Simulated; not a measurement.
# Ga2B2O6, PBE: a self-consistent calculation at fixed positions

Program: an electronic-structure code (development build), plane waves with its own PAW datasets. The cell is strained, with displaced atoms. It was generated, and needn't be a real material.

## Input

Lengths are in Å, energies in eV and positions fractional. Keys for the starting density, mixing and convergence are left out.

```yaml
crystal:
  lattice:
    - [2.438246, 4.027945, 0.050626]
    - [-2.310669, 3.954288, 0.121664]
    - [-0.116084, -2.557744, 4.726274]
  atoms:
    - { symbol: Ga, position: [0.016246, 0.986546, 0.031268] }
    - { symbol: Ga, position: [0.508166, 0.500254, 0.509279] }
    - { symbol: B, position: [0.232335, 0.275576, 0.695143] }
    - { symbol: B, position: [0.771503, 0.724919, 0.215056] }
    - { symbol: O, position: [0.54267, 0.911706, 0.731158] }
    - { symbol: O, position: [0.238513, 0.574411, 0.773157] }
    - { symbol: O, position: [0.929161, 0.247483, 0.739585] }
    - { symbol: O, position: [0.476468, 0.966206, 0.221949] }
    - { symbol: O, position: [0.727806, 0.464861, 0.261697] }
    - { symbol: O, position: [0.04635, 0.750407, 0.239649] }
kpoints:
  mp_grid: { grid: [5, 5, 4], shift: [0.0, 0.5, 0.5] }
magnetization:
  spin_polarized: false
scf:
  occupations: { method: fermi_dirac }
  lower_state_search: "off"
hamiltonian:
  pseudopotentials: { kind: paw }
  xc: pbe
basis:
  ecutwfc: 420
```

## Result

- Free energy: -11284.4986 eV per cell, -1128.4499 eV per atom (its zero depends on the PAW datasets)
- Energy extrapolated to zero smearing: -11284.4986 eV per cell
- Valence electrons: 68
- k-points at the start of the run: 50
- Spin: not polarised

Electrons near each atom are the smooth valence density's integral over a sphere (radii in Å: Ga 1.40, B 1.15, O 0.95). The spheres may overlap, only waves up to 11 Å⁻¹ are summed, and the values aren't ionic charges.

| Atom | Electrons |
|---|---|
| Ga 1 | 12.87 |
| Ga 2 | 12.79 |
| B 3 | 4.30 |
| B 4 | 5.80 |
| O 5 | 5.74 |
| O 6 | 5.98 |
| O 7 | 5.75 |
| O 8 | 5.96 |
| O 9 | 5.87 |
| O 10 | 6.05 |

Long-wave Fourier components of the smooth valence density, as its integral over the cell times exp(-iG·r), in electrons:

| h k l | d, Å | Re | Im |
|---|---|---|---|
| 0 0 1 | 4.779 | 0.28 | -1.51 |
| 1 0 0 | 3.970 | -0.53 | 0.90 |
| 0 1 0 | 3.921 | -0.59 | 5.85 |
| 1 1 -1 | 3.798 | 0.26 | 2.33 |
| 1 0 -1 | 3.590 | 12.2 | -0.71 |
| 1 1 0 | 3.551 | 14.3 | -3.55 |
| 0 1 -1 | 3.436 | 11.2 | 4.89 |
| 0 1 1 | 2.743 | 23.2 | -0.35 |
| 1 0 1 | 2.703 | 21.8 | -3.63 |
| 1 1 -2 | 2.609 | 20.2 | 2.50 |
| 0 0 2 | 2.389 | -8.22 | -6.37 |
| 1 1 1 | 2.378 | -0.52 | 0.96 |
| 1 -1 0 | 2.373 | 5.79 | 0.42 |
| 1 0 -2 | 2.362 | -0.66 | -0.51 |

This state isn't known to be the ground state.
